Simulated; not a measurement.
# O2Si4N4, HSE06: a self-consistent calculation at fixed positions

Program: an electronic-structure code (development build), plane waves with its own PAW datasets. The cell is strained, with displaced atoms. It was generated, and needn't be a real material.

## Input

Lengths are in Å, energies in eV and positions fractional. Keys for the starting density, mixing and convergence are left out.

```yaml
crystal:
  lattice:
    - [4.424101, 2.638905, -0.014132]
    - [4.546254, -2.837125, -0.0702]
    - [0.045984, -0.04961, -4.820439]
  atoms:
    - { symbol: O, position: [0.223992, 0.781431, 0.76997] }
    - { symbol: O, position: [0.771289, 0.216404, 0.262588] }
    - { symbol: Si, position: [0.32717, 0.045986, 0.690225] }
    - { symbol: Si, position: [0.663748, 0.958851, 0.206279] }
    - { symbol: Si, position: [0.969632, 0.66148, 0.697117] }
    - { symbol: Si, position: [0.026046, 0.31352, 0.204068] }
    - { symbol: "N", position: [0.326843, 0.114412, 0.330741] }
    - { symbol: "N", position: [0.667816, 0.906506, 0.836864] }
    - { symbol: "N", position: [0.953802, 0.637697, 0.360449] }
    - { symbol: "N", position: [0.074474, 0.33898, 0.858668] }
kpoints:
  mp_grid: { grid: [3, 2, 2], shift: [0, 0, 0] }
magnetization:
  spin_polarized: false
scf:
  occupations: { method: fermi_dirac }
hamiltonian:
  pseudopotentials: { kind: paw }
  xc: hse06
basis:
  ecutwfc: 420
```

## Result

The hybrid ran on the mesh above. Its free energy and density were then corrected to a 4×4×4 mesh, by adding the change that a PBE run showed between the two meshes.

- Free energy: -5225.0355 eV per cell, -522.5036 eV per atom (its zero depends on the PAW datasets)
- Valence electrons: 48
- k-points at the start of the run: 8
- Spin: not polarised

Electrons near each atom are the smooth valence density's integral over a sphere (radii in Å: O 0.95, Si 1.40, N 1.02). The spheres may overlap, only waves up to 11 Å⁻¹ are summed, and the values aren't ionic charges.

| Atom | Electrons |
|---|---|
| O 1 | 5.85 |
| O 2 | 5.92 |
| Si 3 | 5.56 |
| Si 4 | 5.41 |
| Si 5 | 6.17 |
| Si 6 | 6.63 |
| N 7 | 5.57 |
| N 8 | 5.39 |
| N 9 | 5.33 |
| N 10 | 5.41 |

Long-wave Fourier components of the smooth valence density, as its integral over the cell times exp(-iG·r), in electrons:

| h k l | d, Å | Re | Im |
|---|---|---|---|
| 0 0 1 | 4.819 | 0.09 | -0.11 |
| 0 1 0 | 4.764 | 6.10 | -1.04 |
| 1 0 0 | 4.581 | 7.54 | -0.83 |
| 1 1 0 | 4.481 | -9.71 | 0.48 |
| 0 1 1 | 3.435 | -9.71 | -0.87 |
| 0 1 -1 | 3.343 | 10.7 | -1.38 |
| 1 0 -1 | 3.332 | -7.53 | 1.15 |
| 1 1 1 | 3.312 | 1.14 | -1.08 |
| 1 0 1 | 3.308 | 6.91 | 1.07 |
| 1 1 -1 | 3.252 | -0.48 | -1.12 |
| 1 -1 0 | 2.736 | -9.30 | 0.29 |
| 1 2 0 | 2.672 | -5.25 | 0.74 |
| 2 1 0 | 2.575 | -5.95 | 0.60 |
| 0 0 2 | 2.409 | -12.9 | 11.5 |

This state isn't known to be the ground state.
